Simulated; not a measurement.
# Cs2Fe4S6, r2SCAN: a self-consistent calculation at fixed positions

Program: an electronic-structure code (development build), plane waves with its own PAW datasets. The cell is strained, with displaced atoms. It was generated, and needn't be a real material.

## Input

Lengths are in Å, energies in eV and positions fractional. Keys for the starting density, mixing and convergence are left out.

```yaml
crystal:
  lattice:
    - [4.897587, 5.770535, 0.056394]
    - [5.085721, -5.925156, -0.256939]
    - [0.115491, -0.148299, -5.476294]
  atoms:
    - { symbol: Cs, position: [0.660978, 0.329839, 0.786531] }
    - { symbol: Cs, position: [0.333943, 0.680045, 0.227184] }
    - { symbol: Fe, position: [0.874035, 0.857073, 0.042101] }
    - { symbol: Fe, position: [0.144264, 0.145273, 0.493366] }
    - { symbol: Fe, position: [0.156962, 0.166154, 0.022096] }
    - { symbol: Fe, position: [0.853435, 0.868796, 0.529204] }
    - { symbol: S, position: [0.106817, 0.887419, 0.774352] }
    - { symbol: S, position: [0.870623, 0.114074, 0.237869] }
    - { symbol: S, position: [0.618045, 0.867611, 0.752637] }
    - { symbol: S, position: [0.406511, 0.1784, 0.25541] }
    - { symbol: S, position: [0.843528, 0.617484, 0.220311] }
    - { symbol: S, position: [0.183795, 0.399172, 0.770298] }
kpoints:
  mp_grid: { grid: [3, 3, 4], shift: [0.5, 0.0, 0.5] }
magnetization:
  spin_polarized: false
scf:
  occupations: { method: fermi_dirac }
  lower_state_search: "off"
hamiltonian:
  pseudopotentials: { kind: paw }
  xc: r2scan
basis:
  ecutwfc: 500
```

## Result

- Free energy: -34753.0319 eV per cell, -2896.0860 eV per atom (its zero depends on the PAW datasets)
- Energy extrapolated to zero smearing: -34752.8208 eV per cell
- Valence electrons: 118
- k-points at the start of the run: 18
- Spin: not polarised

Electrons near each atom are the smooth valence density's integral over a sphere (radii in Å: Cs 1.40, Fe 1.40, S 1.32). The spheres may overlap, only waves up to 11 Å⁻¹ are summed, and the values aren't ionic charges.

| Atom | Electrons |
|---|---|
| Cs 1 | 6.69 |
| Cs 2 | 6.69 |
| Fe 3 | 15.98 |
| Fe 4 | 15.42 |
| Fe 5 | 15.68 |
| Fe 6 | 15.66 |
| S 7 | 5.33 |
| S 8 | 5.29 |
| S 9 | 5.26 |
| S 10 | 5.25 |
| S 11 | 5.35 |
| S 12 | 5.24 |

Long-wave Fourier components of the smooth valence density, as the integral over the cell of the density times exp(-iG·r), in electrons:

| h k l | d, Å | Re | Im |
|---|---|---|---|
| 0 1 0 | 7.699 | 35.3 | -2.36 |
| 1 0 0 | 7.475 | 34.0 | -1.09 |
| 1 -1 0 | 5.840 | 54.2 | 0.54 |
| 0 0 1 | 5.467 | 4.38 | -3.77 |
| 1 1 0 | 4.987 | -10.1 | 5.04 |
| 0 1 1 | 4.603 | -2.51 | -1.58 |
| 1 0 -1 | 4.421 | 3.28 | 0.96 |
| 1 0 1 | 4.404 | -2.08 | -3.66 |
| 0 1 -1 | 4.325 | -4.56 | 1.17 |
| 1 -1 -1 | 4.101 | -0.71 | 0.07 |
| 1 -1 1 | 3.890 | -1.27 | -5.25 |
| 0 2 0 | 3.849 | -18.8 | 2.72 |
| 1 1 1 | 3.760 | -2.35 | 1.66 |
| 2 0 0 | 3.737 | -17.0 | 1.27 |

This state isn't known to be the ground state. Spin polarisation was switched off, and a magnetic state may lie much lower.
